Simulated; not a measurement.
# ZnF, r2SCAN: a self-consistent calculation at fixed positions

Program: an electronic-structure code (development build), plane waves with its own PAW datasets. The cell is a known structure type with other elements put in, at an estimated volume. It was generated, and needn't be a real material.

## Input

Lengths are in Å, energies in eV and positions fractional. Keys for the starting density, mixing and convergence are left out.

```yaml
crystal:
  lattice:
    - [0.0, 2.497156, 2.497156]
    - [2.497156, 0.0, 2.497156]
    - [2.497156, 2.497156, 0.0]
  atoms:
    - { symbol: Zn, position: [0.0, 0.0, 0.0] }
    - { symbol: F, position: [0.25, 0.25, 0.25] }
kpoints:
  mp_grid: { grid: [6, 6, 6], shift: [0.0, 0.0, 0.0] }
magnetization:
  spin_polarized: false
scf:
  occupations: { method: fermi_dirac }
  lower_state_search: "off"
hamiltonian:
  pseudopotentials: { kind: paw }
  xc: r2scan
basis:
  ecutwfc: 500
```

## Result

- Free energy: -4134.9597 eV per cell, -2067.4798 eV per atom (its zero depends on the PAW datasets)
- Energy extrapolated to zero smearing: -4134.9478 eV per cell
- Valence electrons: 19
- k-points at the start of the run: 16
- Spin: not polarised

Electrons near each atom are the smooth valence density's integral over a sphere (radii in Å: Zn 1.40, F 0.96). The spheres may overlap, only waves up to 11 Å⁻¹ are summed, and the values aren't ionic charges.

| Atom | Electrons |
|---|---|
| Zn 1 | 11.04 |
| F 2 | 6.71 |

Long-wave Fourier components of the smooth valence density, as its integral over the cell times exp(-iG·r), in electrons:

| h k l | d, Å | Re | Im |
|---|---|---|---|
| 0 1 0 | 2.884 | 8.22 | -5.33 |
| 1 0 0 | 2.884 | 8.22 | -5.33 |
| 1 1 1 | 2.884 | 8.22 | 5.33 |
| 0 0 1 | 2.884 | 8.22 | -5.33 |
| 0 1 1 | 2.497 | 2.70 | 0.00 |
| 1 0 1 | 2.497 | 2.70 | 0.00 |
| 1 1 0 | 2.497 | 2.70 | 0.00 |
| 1 -1 0 | 1.766 | 9.26 | 0.00 |
| 1 2 1 | 1.766 | 9.26 | 0.00 |
| 2 1 1 | 1.766 | 9.26 | 0.00 |
| 0 1 -1 | 1.766 | 9.26 | 0.00 |
| 1 0 -1 | 1.766 | 9.26 | 0.00 |
| 1 1 2 | 1.766 | 9.26 | 0.00 |
| 0 2 1 | 1.506 | 4.97 | 2.66 |

This state isn't known to be the ground state.
